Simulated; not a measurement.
# Nb6Cd2, PBE: a self-consistent calculation at fixed positions

Program: an electronic-structure code (development build), plane waves with its own PAW datasets. The cell is a known structure type with other elements put in, at an estimated volume. It was generated, and needn't be a real material.

## Input

Lengths are in Å, energies in eV and positions fractional. Keys for the starting density, mixing and convergence are left out.

```yaml
crystal:
  lattice:
    - [5.221955, 0.0, 0.0]
    - [0.0, 5.221955, 0.0]
    - [0.0, 0.0, 5.221955]
  atoms:
    - { symbol: Nb, position: [0.25, 0.0, 0.5] }
    - { symbol: Nb, position: [0.5, 0.75, 0.0] }
    - { symbol: Nb, position: [0.75, 0.0, 0.5] }
    - { symbol: Nb, position: [0.5, 0.25, 0.0] }
    - { symbol: Nb, position: [0.0, 0.5, 0.75] }
    - { symbol: Nb, position: [0.0, 0.5, 0.25] }
    - { symbol: Cd, position: [0.0, 0.0, 0.0] }
    - { symbol: Cd, position: [0.5, 0.5, 0.5] }
kpoints:
  mp_grid: { grid: [4, 4, 4], shift: [0.5, 0.5, 0.5] }
magnetization:
  spin_polarized: false
scf:
  occupations: { method: fermi_dirac }
  lower_state_search: "off"
hamiltonian:
  pseudopotentials: { kind: paw }
  xc: pbe
basis:
  ecutwfc: 420
```

## Result

- Free energy: -43821.2160 eV per cell, -5477.6520 eV per atom (its zero depends on the PAW datasets)
- Energy extrapolated to zero smearing: -43821.0608 eV per cell
- Valence electrons: 118
- k-points at the start of the run: 4
- Spin: not polarised

Electrons near each atom are the smooth valence density's integral over a sphere (radii in Å: Nb 1.40, Cd 1.40). The spheres may overlap, only waves up to 11 Å⁻¹ are summed, and the values aren't ionic charges.

| Atom | Electrons |
|---|---|
| Nb 1 | 11.48 |
| Nb 2 | 11.48 |
| Nb 3 | 11.48 |
| Nb 4 | 11.48 |
| Nb 5 | 11.48 |
| Nb 6 | 11.48 |
| Cd 7 | 19.21 |
| Cd 8 | 19.21 |

Long-wave Fourier components of the smooth valence density, as its integral over the cell times exp(-iG·r), in electrons:

| h k l | d, Å | Re | Im |
|---|---|---|---|
| 0 1 1 | 3.692 | 13.7 | 0.00 |
| 0 1 -1 | 3.692 | 13.7 | 0.00 |
| 1 0 1 | 3.692 | 13.7 | 0.00 |
| 1 0 -1 | 3.692 | 13.7 | 0.00 |
| 1 1 0 | 3.692 | 13.7 | 0.00 |
| 1 -1 0 | 3.692 | 13.7 | 0.00 |
| 0 0 2 | 2.611 | 35.8 | 0.00 |
| 0 2 0 | 2.611 | 35.8 | 0.00 |
| 2 0 0 | 2.611 | 35.8 | 0.00 |
| 0 1 2 | 2.335 | 19.3 | 0.00 |
| 0 1 -2 | 2.335 | 19.3 | 0.00 |
| 0 2 1 | 2.335 | -19.3 | 0.00 |
| 0 2 -1 | 2.335 | -19.3 | 0.00 |
| 1 0 2 | 2.335 | -19.3 | 0.00 |

This state isn't known to be the ground state.
